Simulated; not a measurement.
# Co2N4C2, PBE: a self-consistent calculation at fixed positions

Program: an electronic-structure code (development build), plane waves with its own PAW datasets. The cell matches entry 4307548 of the Crystallography Open Database, at 1.034 times its volume per atom.

## Input

Lengths are in Å, energies in eV and positions fractional. Keys for the starting density, mixing and convergence are left out.

```yaml
crystal:
  lattice:
    - [1.62437, 2.813488, 0.0]
    - [-1.62437, 2.813488, 0.0]
    - [0.0, 0.0, 9.494847]
  atoms:
    - { symbol: Co, position: [0.0, 0.0, 0.5] }
    - { symbol: Co, position: [0.0, 0.0, 0.0] }
    - { symbol: "N", position: [0.6667, 0.6666, 0.3805] }
    - { symbol: "N", position: [0.3334, 0.3333, 0.8805] }
    - { symbol: "N", position: [0.6667, 0.6666, 0.1195] }
    - { symbol: "N", position: [0.3333, 0.3333, 0.6195] }
    - { symbol: C, position: [0.6667, 0.6666, 0.25] }
    - { symbol: C, position: [0.3334, 0.3333, 0.75] }
kpoints:
  mp_grid: { grid: [6, 6, 2], shift: [0.0, 0.0, 0.5] }
magnetization:
  spin_polarized: false
scf:
  occupations: { method: fermi_dirac }
  lower_state_search: "off"
hamiltonian:
  pseudopotentials: { kind: paw }
  xc: pbe
basis:
  ecutwfc: 420
```

## Result

- Free energy: -12286.6606 eV per cell, -1535.8326 eV per atom (its zero depends on the PAW datasets)
- Energy extrapolated to zero smearing: -12286.5548 eV per cell
- Valence electrons: 62
- k-points at the start of the run: 36
- Spin: not polarised

Electrons near each atom are the smooth valence density's integral over a sphere (radii in Å: Co 1.39, N 1.02, C 1.06). The spheres may overlap, only waves up to 11 Å⁻¹ are summed, and the values aren't ionic charges.

| Atom | Electrons |
|---|---|
| Co 1 | 16.41 |
| Co 2 | 16.41 |
| N 3 | 5.27 |
| N 4 | 5.27 |
| N 5 | 5.27 |
| N 6 | 5.27 |
| C 7 | 5.16 |
| C 8 | 5.16 |

Long-wave Fourier components of the smooth valence density, as the integral over the cell of the density times exp(-iG·r), in electrons:

| h k l | d, Å | Re | Im |
|---|---|---|---|
| 0 0 2 | 4.747 | 24.7 | 0.00 |
| 0 1 0 | 2.813 | 15.8 | 0.00 |
| 1 0 0 | 2.813 | 15.8 | 0.00 |
| 1 1 0 | 2.813 | 15.8 | 0.00 |
| 0 1 1 | 2.698 | 10.6 | 0.00 |
| 0 1 -1 | 2.698 | -10.6 | 0.00 |
| 1 0 1 | 2.698 | 10.6 | 0.00 |
| 1 0 -1 | 2.698 | -10.6 | 0.00 |
| 1 1 1 | 2.698 | -10.6 | 0.00 |
| 1 1 -1 | 2.698 | 10.6 | 0.00 |
| 0 1 2 | 2.420 | 23.4 | 0.00 |
| 0 1 -2 | 2.420 | 23.4 | 0.00 |
| 1 0 2 | 2.420 | 23.4 | 0.00 |
| 1 0 -2 | 2.420 | 23.4 | 0.00 |

This state isn't known to be the ground state. Spin polarisation was switched off, and a magnetic state may lie much lower.
